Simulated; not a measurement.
# N8Si4C2, PBE: a self-consistent calculation at fixed positions

Program: an electronic-structure code (development build), plane waves with its own PAW datasets. The cell is disordered. It was generated, and needn't be a real material.

## Input

Lengths are in Å, energies in eV and positions fractional. Keys for the starting density, mixing and convergence are left out.

```yaml
crystal:
  lattice:
    - [5.976572, 0.92845, 0.213564]
    - [0.175067, 4.626198, -0.070165]
    - [-0.740383, 1.127878, 6.52158]
  atoms:
    - { symbol: "N", position: [0.98334, 0.47289, 0.668984] }
    - { symbol: "N", position: [0.735747, 0.325443, 0.858564] }
    - { symbol: "N", position: [0.694922, 0.195165, 0.256993] }
    - { symbol: "N", position: [0.708344, 0.148599, 0.583005] }
    - { symbol: Si, position: [0.788572, 0.793456, 0.929013] }
    - { symbol: Si, position: [0.33248, 0.389449, 0.895247] }
    - { symbol: Si, position: [0.386575, 0.919683, 0.685913] }
    - { symbol: Si, position: [0.053005, 0.102382, 0.115199] }
    - { symbol: C, position: [0.853985, 0.55046, 0.344249] }
    - { symbol: C, position: [0.486135, 0.539311, 0.39557] }
    - { symbol: "N", position: [0.418851, 0.79182, 0.066447] }
    - { symbol: "N", position: [0.102196, 0.793123, 0.454307] }
    - { symbol: "N", position: [0.403176, 0.026803, 0.321589] }
    - { symbol: "N", position: [0.176221, 0.549433, 0.204765] }
kpoints:
  mp_grid: { grid: [3, 4, 3], shift: [0.5, 0.0, 0.5] }
magnetization:
  spin_polarized: false
scf:
  occupations: { method: cold, width: 0.0136 }
  lower_state_search: "off"
hamiltonian:
  pseudopotentials: { kind: paw }
  xc: pbe
basis:
  ecutwfc: 420
```

## Result

- Free energy: -6076.5103 eV per cell, -434.0365 eV per atom (its zero depends on the PAW datasets)
- Energy extrapolated to zero smearing: -6076.5103 eV per cell
- Valence electrons: 64
- k-points at the start of the run: 19
- Spin: not polarised

Electrons near each atom are the smooth valence density's integral over a sphere (radii in Å: N 1.02, Si 1.40, C 1.06). The spheres may overlap, only waves up to 11 Å⁻¹ are summed, and the values aren't ionic charges.

| Atom | Electrons |
|---|---|
| N 1 | 4.23 |
| N 2 | 4.39 |
| N 3 | 4.26 |
| N 4 | 4.22 |
| Si 5 | 2.77 |
| Si 6 | 2.83 |
| Si 7 | 2.80 |
| Si 8 | 2.84 |
| C 9 | 2.98 |
| C 10 | 2.98 |
| N 11 | 4.36 |
| N 12 | 4.25 |
| N 13 | 4.27 |
| N 14 | 4.31 |

Long-wave Fourier components of the smooth valence density, as the integral over the cell of the density times exp(-iG·r), in electrons:

| h k l | d, Å | Re | Im |
|---|---|---|---|
| 0 0 1 | 6.563 | -3.09 | -7.53 |
| 1 0 0 | 5.923 | -2.10 | 2.04 |
| 1 0 -1 | 4.583 | 3.30 | -4.47 |
| 0 1 0 | 4.485 | -3.02 | -0.97 |
| 1 0 1 | 4.231 | -8.62 | 1.75 |
| 0 1 1 | 4.020 | 3.24 | -1.91 |
| 1 1 0 | 3.979 | 4.19 | 1.29 |
| 1 1 1 | 3.548 | 1.76 | -5.45 |
| 0 1 -1 | 3.451 | -4.62 | 1.89 |
| 0 0 2 | 3.281 | -3.93 | 2.34 |
| 1 -1 0 | 3.274 | -17.7 | -1.83 |
| 1 1 -1 | 3.274 | -2.12 | -3.25 |
| 1 -1 -1 | 3.142 | 3.86 | 4.72 |
| 1 0 -2 | 2.973 | 2.05 | 1.88 |

This state isn't known to be the ground state.
